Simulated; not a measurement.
# CuCl2Ca2O2, r2SCAN: a self-consistent calculation at fixed positions

Program: an electronic-structure code (development build), plane waves with its own PAW datasets. The cell is strained, with displaced atoms. It was generated, and needn't be a real material.

## Input

Lengths are in Å, energies in eV and positions fractional. Keys for the starting density, mixing and convergence are left out.

```yaml
crystal:
  lattice:
    - [3.2e-05, 3.812434, 0.002201]
    - [3.827809, 3.2e-05, -0.002392]
    - [1.918568, 1.901957, -7.411431]
  atoms:
    - { symbol: Cu, position: [0.539855, 0.46086, 0.999485] }
    - { symbol: Cl, position: [0.324131, 0.314662, 0.363877] }
    - { symbol: Cl, position: [0.707736, 0.702938, 0.613687] }
    - { symbol: Ca, position: [0.09232, 0.107734, 0.792542] }
    - { symbol: Ca, position: [0.908267, 0.914725, 0.202769] }
    - { symbol: O, position: [0.515515, 0.001606, 0.992041] }
    - { symbol: O, position: [0.985425, 0.494555, 6.2e-05] }
kpoints:
  mp_grid: { grid: [5, 5, 3], shift: [0.0, 0.0, 0.0] }
magnetization:
  spin_polarized: false
scf:
  occupations: { method: fermi_dirac, width: 0.0641 }
hamiltonian:
  pseudopotentials: { kind: paw }
  xc: r2scan
basis:
  ecutwfc: 500
```

## Result

- Free energy: -13589.0988 eV per cell, -1941.2998 eV per atom (its zero depends on the PAW datasets)
- Energy extrapolated to zero smearing: -13589.0947 eV per cell
- Valence electrons: 65
- k-points at the start of the run: 38
- Spin: not polarised

Electrons near each atom are the smooth valence density's integral over a sphere (radii in Å: Cu 1.40, Cl 1.28, Ca 1.40, O 0.95). The spheres may overlap, only waves up to 11 Å⁻¹ are summed, and the values aren't ionic charges.

| Atom | Electrons |
|---|---|
| Cu 1 | 19.84 |
| Cl 2 | 6.29 |
| Cl 3 | 6.28 |
| Ca 4 | 8.48 |
| Ca 5 | 8.49 |
| O 6 | 5.78 |
| O 7 | 5.82 |

Long-wave Fourier components of the smooth valence density, as the integral over the cell of the density times exp(-iG·r), in electrons:

| h k l | d, Å | Re | Im |
|---|---|---|---|
| 0 0 1 | 7.411 | 25.6 | -0.21 |
| 0 1 1 | 3.707 | -8.87 | -4.48 |
| 0 0 2 | 3.706 | 14.8 | 0.28 |
| 0 1 0 | 3.705 | -7.59 | -4.64 |
| 1 0 0 | 3.693 | -7.44 | 5.17 |
| 1 0 1 | 3.691 | -8.99 | 4.77 |
| 0 1 2 | 3.028 | -11.7 | -2.61 |
| 0 1 -1 | 3.024 | -11.1 | -4.46 |
| 1 0 -1 | 3.020 | -10.8 | 3.68 |
| 1 0 2 | 3.017 | -12.0 | 4.05 |
| 1 1 1 | 2.701 | 21.5 | -1.39 |
| 1 -1 0 | 2.701 | 19.9 | -6.02 |
| 1 -1 -1 | 2.539 | 3.01 | -5.50 |
| 1 1 2 | 2.538 | 3.60 | -0.47 |

This state isn't known to be the ground state.
